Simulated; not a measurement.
# Tm2Si2O7, PBE: a self-consistent calculation at fixed positions

Program: an electronic-structure code (development build), plane waves with its own PAW datasets. The cell is disordered. It was generated, and needn't be a real material.

## Input

Lengths are in Å, energies in eV and positions fractional. Keys for the starting density, mixing and convergence are left out.

```yaml
crystal:
  lattice:
    - [5.616211, 0.425639, 1.690406]
    - [0.04986, 4.370633, -0.431902]
    - [-0.985967, 0.354264, 6.015309]
  atoms:
    - { symbol: Tm, position: [0.520021, 0.805056, 0.975309] }
    - { symbol: Tm, position: [0.959484, 0.64689, 0.284994] }
    - { symbol: Si, position: [0.237031, 0.599715, 0.653441] }
    - { symbol: Si, position: [0.203165, 0.099873, 0.520182] }
    - { symbol: O, position: [0.541258, 0.872814, 0.493245] }
    - { symbol: O, position: [0.655055, 0.15428, 0.296261] }
    - { symbol: O, position: [0.93286, 0.891288, 0.744275] }
    - { symbol: O, position: [0.476565, 0.512713, 0.353964] }
    - { symbol: O, position: [0.506271, 0.28635, 0.724189] }
    - { symbol: O, position: [0.8896, 0.377254, 0.855466] }
    - { symbol: O, position: [0.209161, 0.302142, 0.957646] }
kpoints:
  mp_grid: { grid: [3, 4, 3], shift: [0.5, 0.5, 0.0] }
magnetization:
  spin_polarized: false
scf:
  occupations: { method: fermi_dirac }
  lower_state_search: "off"
hamiltonian:
  pseudopotentials: { kind: paw }
  xc: pbe
basis:
  ecutwfc: 420
```

## Result

- Free energy: -31052.0954 eV per cell, -2822.9178 eV per atom (its zero depends on the PAW datasets)
- Energy extrapolated to zero smearing: -31051.6465 eV per cell
- Valence electrons: 96
- k-points at the start of the run: 18
- Spin: not polarised

Electrons near each atom are the smooth valence density's integral over a sphere (radii in Å: Tm 1.40, Si 1.40, O 0.95). The spheres may overlap, only waves up to 11 Å⁻¹ are summed, and the values aren't ionic charges.

| Atom | Electrons |
|---|---|
| Tm 1 | 20.66 |
| Tm 2 | 20.70 |
| Si 3 | 3.48 |
| Si 4 | 3.24 |
| O 5 | 5.39 |
| O 6 | 5.38 |
| O 7 | 5.43 |
| O 8 | 5.42 |
| O 9 | 5.41 |
| O 10 | 5.28 |
| O 11 | 5.37 |

Long-wave Fourier components of the smooth valence density, as its integral over the cell times exp(-iG·r), in electrons:

| h k l | d, Å | Re | Im |
|---|---|---|---|
| 0 0 1 | 6.044 | 8.45 | -6.94 |
| 1 0 0 | 5.817 | -8.13 | 8.15 |
| 1 0 1 | 4.508 | -3.64 | -10.6 |
| 0 1 0 | 4.380 | -6.11 | 21.7 |
| 1 0 -1 | 3.933 | -14.7 | 8.80 |
| 0 1 -1 | 3.632 | -9.65 | -5.93 |
| 1 1 0 | 3.606 | -20.4 | 2.17 |
| 0 1 1 | 3.467 | 14.9 | 15.4 |
| 1 -1 0 | 3.402 | -7.63 | 3.39 |
| 1 1 1 | 3.159 | 1.80 | -10.0 |
| 1 -1 1 | 3.125 | -13.0 | 26.5 |
| 1 1 -1 | 3.038 | -19.1 | -26.3 |
| 0 0 2 | 3.022 | -4.97 | 22.1 |
| 2 0 0 | 2.909 | 37.1 | 3.09 |

This state isn't known to be the ground state.
